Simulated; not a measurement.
# Ge4Ca2Be4, PBE: a self-consistent calculation at fixed positions

Program: an electronic-structure code (development build), plane waves with its own PAW datasets. The cell matches entry 7222659 of the Crystallography Open Database, at 1.003 times its volume per atom.

## Input

Lengths are in Å, energies in eV and positions fractional. Keys for the starting density, mixing and convergence are left out.

```yaml
crystal:
  lattice:
    - [4.024296, 0.0, 0.0]
    - [0.0, 4.024296, 0.0]
    - [0.0, 0.0, 9.9306]
  atoms:
    - { symbol: Ge, position: [0.25, 0.25, 0.368] }
    - { symbol: Ge, position: [0.75, 0.75, 0.632] }
    - { symbol: Ca, position: [0.25, 0.25, 0.749] }
    - { symbol: Ca, position: [0.75, 0.75, 0.251] }
    - { symbol: Be, position: [0.25, 0.25, 0.108] }
    - { symbol: Be, position: [0.75, 0.75, 0.892] }
    - { symbol: Ge, position: [0.75, 0.25, 0.0] }
    - { symbol: Ge, position: [0.25, 0.75, 0.0] }
    - { symbol: Be, position: [0.75, 0.25, 0.5] }
    - { symbol: Be, position: [0.25, 0.75, 0.5] }
kpoints:
  mp_grid: { grid: [5, 5, 2], shift: [0.5, 0.5, 0.5] }
magnetization:
  spin_polarized: false
scf:
  occupations: { method: fermi_dirac }
  lower_state_search: "off"
hamiltonian:
  pseudopotentials: { kind: paw }
  xc: pbe
basis:
  ecutwfc: 420
```

## Result

- Free energy: -21186.7485 eV per cell, -2118.6748 eV per atom (its zero depends on the PAW datasets)
- Energy extrapolated to zero smearing: -21186.7098 eV per cell
- Valence electrons: 84
- k-points at the start of the run: 6
- Spin: not polarised

Electrons near each atom are the smooth valence density's integral over a sphere (radii in Å: Ge 1.40, Ca 1.40, Be 1.31). The spheres may overlap, only waves up to 11 Å⁻¹ are summed, and the values aren't ionic charges.

| Atom | Electrons |
|---|---|
| Ge 1 | 13.06 |
| Ge 2 | 13.06 |
| Ca 3 | 8.51 |
| Ca 4 | 8.51 |
| Be 5 | 2.14 |
| Be 6 | 2.14 |
| Ge 7 | 13.15 |
| Ge 8 | 13.15 |
| Be 9 | 1.83 |
| Be 10 | 1.83 |

Long-wave Fourier components of the smooth valence density, as its integral over the cell times exp(-iG·r), in electrons:

| h k l | d, Å | Re | Im |
|---|---|---|---|
| 0 0 1 | 9.931 | 7.79 | 0.00 |
| 0 0 2 | 4.965 | 9.46 | 0.00 |
| 0 1 1 | 3.730 | -4.06 | 0.00 |
| 0 1 -1 | 3.730 | 4.06 | 0.00 |
| 1 0 1 | 3.730 | -4.06 | 0.00 |
| 1 0 -1 | 3.730 | 4.06 | 0.00 |
| 0 0 3 | 3.310 | 34.9 | 0.00 |
| 0 1 2 | 3.126 | 18.4 | 0.00 |
| 0 1 -2 | 3.126 | -18.4 | 0.00 |
| 1 0 2 | 3.126 | 18.4 | 0.00 |
| 1 0 -2 | 3.126 | -18.4 | 0.00 |
| 1 1 0 | 2.846 | -10.6 | 0.00 |
| 1 -1 0 | 2.846 | 10.6 | 0.00 |
| 1 1 1 | 2.736 | 29.3 | 0.00 |

This state isn't known to be the ground state.
